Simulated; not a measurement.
# Y2Mn2O6, r2SCAN: a self-consistent calculation at fixed positions

Program: an electronic-structure code (development build), plane waves with its own PAW datasets. The cell is a slab in vacuum. It was generated, and needn't be a real material.

## Input

Lengths are in Å, energies in eV and positions fractional. Keys for the starting density, mixing and convergence are left out.

```yaml
crystal:
  lattice:
    - [11.553596, 0.0, 0.0]
    - [0.002762, 6.346499, 0.0]
    - [0.0, 0.0, 10.957132]
  atoms:
    - { symbol: "Y", position: [0.993119, 0.253871, 0.078786] }
    - { symbol: "Y", position: [0.496169, 0.245413, 0.088436] }
    - { symbol: Mn, position: [0.2519, 0.91418, 0.07741], spin: 4.5 }
    - { symbol: Mn, position: [0.747185, 0.565678, 0.088801], spin: 4.5 }
    - { symbol: O, position: [0.249863, 0.240721, 0.081659] }
    - { symbol: O, position: [0.749405, 0.238167, 0.086142] }
    - { symbol: O, position: [0.091053, 0.911695, 0.085881] }
    - { symbol: O, position: [0.587443, 0.585625, 0.080583] }
    - { symbol: O, position: [0.41156, 0.904595, 0.083386] }
    - { symbol: O, position: [0.912937, 0.577477, 0.08466] }
kpoints:
  mp_grid: { grid: [2, 3, 1], shift: [0.5, 0.5, 0.0] }
magnetization:
  spin_polarized: true
scf:
  occupations: { method: fermi_dirac }
hamiltonian:
  pseudopotentials: { kind: paw }
  xc: r2scan
basis:
  ecutwfc: 500
```

## Result

- Free energy: -18935.5907 eV per cell, -1893.5591 eV per atom (its zero depends on the PAW datasets)
- Energy extrapolated to zero smearing: -18935.5837 eV per cell
- Valence electrons: 88
- k-points at the start of the run: 3
- Spin: collinear
- Total spin moment of the cell: about 8.0 μB

Electrons near each atom are the smooth valence density's integral over a sphere (radii in Å: Y 1.40, Mn 1.40, O 0.95). The spheres may overlap, only waves up to 11 Å⁻¹ are summed, and the values aren't ionic charges. The spin moments are the program's own, from other spheres that don't overlap.

| Atom | Electrons | Spin moment, μB |
|---|---|---|
| Y 1 | 8.54 | 0.02 |
| Y 2 | 8.50 | 0.03 |
| Mn 3 | 14.59 | 3.25 |
| Mn 4 | 14.47 | 3.29 |
| O 5 | 5.46 | -0.18 |
| O 6 | 5.46 | -0.18 |
| O 7 | 5.59 | -0.02 |
| O 8 | 5.59 | -0.01 |
| O 9 | 5.61 | 0.00 |
| O 10 | 5.60 | 0.00 |

Long-wave Fourier components of the smooth valence density, as its integral over the cell times exp(-iG·r), in electrons:

| h k l | d, Å | Re | Im |
|---|---|---|---|
| 1 0 0 | 11.554 | -0.47 | -0.01 |
| 0 0 1 | 10.957 | 73.5 | -42.5 |
| 1 0 1 | 7.950 | 0.65 | -0.05 |
| 1 0 -1 | 7.950 | -1.15 | -1.01 |
| 0 1 0 | 6.346 | -0.31 | -4.00 |
| 2 0 0 | 5.777 | -11.2 | 0.78 |
| 1 1 0 | 5.564 | 1.62 | -34.1 |
| 1 -1 0 | 5.561 | -2.42 | -32.9 |
| 0 1 1 | 5.492 | -1.87 | -2.38 |
| 0 1 -1 | 5.492 | 1.99 | -3.84 |
| 0 0 2 | 5.479 | 38.2 | -66.5 |
| 2 0 1 | 5.110 | -9.26 | 6.17 |
| 2 0 -1 | 5.110 | -10.0 | -4.89 |
| 1 1 1 | 4.961 | -14.6 | -29.5 |

This state isn't known to be the ground state.
